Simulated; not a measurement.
# Cu4Ag4Se4, r2SCAN: a self-consistent calculation at fixed positions

Program: an electronic-structure code (development build), plane waves with its own PAW datasets. The cell is a known structure type with other elements put in, at an estimated volume. It was generated, and needn't be a real material.

## Input

Lengths are in Å, energies in eV and positions fractional. Keys for the starting density, mixing and convergence are left out.

```yaml
crystal:
  lattice:
    - [4.169861, 0.0, 0.0]
    - [0.0, 6.797644, 0.0]
    - [0.0, 0.0, 8.163051]
  atoms:
    - { symbol: Cu, position: [0.0, 0.569, 0.72] }
    - { symbol: Cu, position: [0.0, 0.431, 0.22] }
    - { symbol: Cu, position: [0.5, 0.075, 0.738] }
    - { symbol: Cu, position: [0.5, 0.925, 0.238] }
    - { symbol: Ag, position: [0.0, 0.944, 0.5] }
    - { symbol: Ag, position: [0.0, 0.056, 0.0] }
    - { symbol: Ag, position: [0.5, 0.427, 0.9636] }
    - { symbol: Ag, position: [0.5, 0.573, 0.4636] }
    - { symbol: Se, position: [0.0, 0.202, 0.712] }
    - { symbol: Se, position: [0.0, 0.798, 0.212] }
    - { symbol: Se, position: [0.5, 0.722, 0.768] }
    - { symbol: Se, position: [0.5, 0.278, 0.268] }
kpoints:
  mp_grid: { grid: [4, 3, 3], shift: [0.0, 0.0, 0.5] }
magnetization:
  spin_polarized: false
scf:
  occupations: { method: fermi_dirac }
  lower_state_search: "off"
hamiltonian:
  pseudopotentials: { kind: paw }
  xc: r2scan
basis:
  ecutwfc: 500
```

## Result

- Free energy: -78854.2075 eV per cell, -6571.1840 eV per atom (its zero depends on the PAW datasets)
- Energy extrapolated to zero smearing: -78854.2061 eV per cell
- Valence electrons: 216
- k-points at the start of the run: 12
- Spin: not polarised

Electrons near each atom are the smooth valence density's integral over a sphere (radii in Å: Cu 1.40, Ag 1.40, Se 1.40). The spheres may overlap, only waves up to 11 Å⁻¹ are summed, and the values aren't ionic charges.

| Atom | Electrons |
|---|---|
| Cu 1 | 18.56 |
| Cu 2 | 18.56 |
| Cu 3 | 18.76 |
| Cu 4 | 18.76 |
| Ag 5 | 18.08 |
| Ag 6 | 18.08 |
| Ag 7 | 18.00 |
| Ag 8 | 18.00 |
| Se 9 | 15.40 |
| Se 10 | 15.40 |
| Se 11 | 15.20 |
| Se 12 | 15.20 |

Long-wave Fourier components of the smooth valence density, as the integral over the cell of the density times exp(-iG·r), in electrons:

| h k l | d, Å | Re | Im |
|---|---|---|---|
| 0 1 0 | 6.798 | 4.42 | 0.00 |
| 0 1 1 | 5.224 | 3.22 | -17.5 |
| 0 1 -1 | 5.224 | -3.22 | -17.5 |
| 0 0 2 | 4.082 | -53.1 | -9.63 |
| 1 1 0 | 3.554 | 6.88 | 0.00 |
| 1 -1 0 | 3.554 | 6.88 | 0.00 |
| 0 1 2 | 3.499 | 0.36 | -8.94 |
| 0 1 -2 | 3.499 | 0.36 | 8.94 |
| 0 2 0 | 3.399 | 34.1 | 0.00 |
| 1 1 1 | 3.259 | 14.8 | 1.54 |
| 1 1 -1 | 3.259 | -14.8 | 1.54 |
| 1 -1 1 | 3.259 | -14.8 | -1.54 |
| 1 -1 -1 | 3.259 | 14.8 | -1.54 |
| 0 2 1 | 3.138 | 61.6 | 11.5 |

This state isn't known to be the ground state.
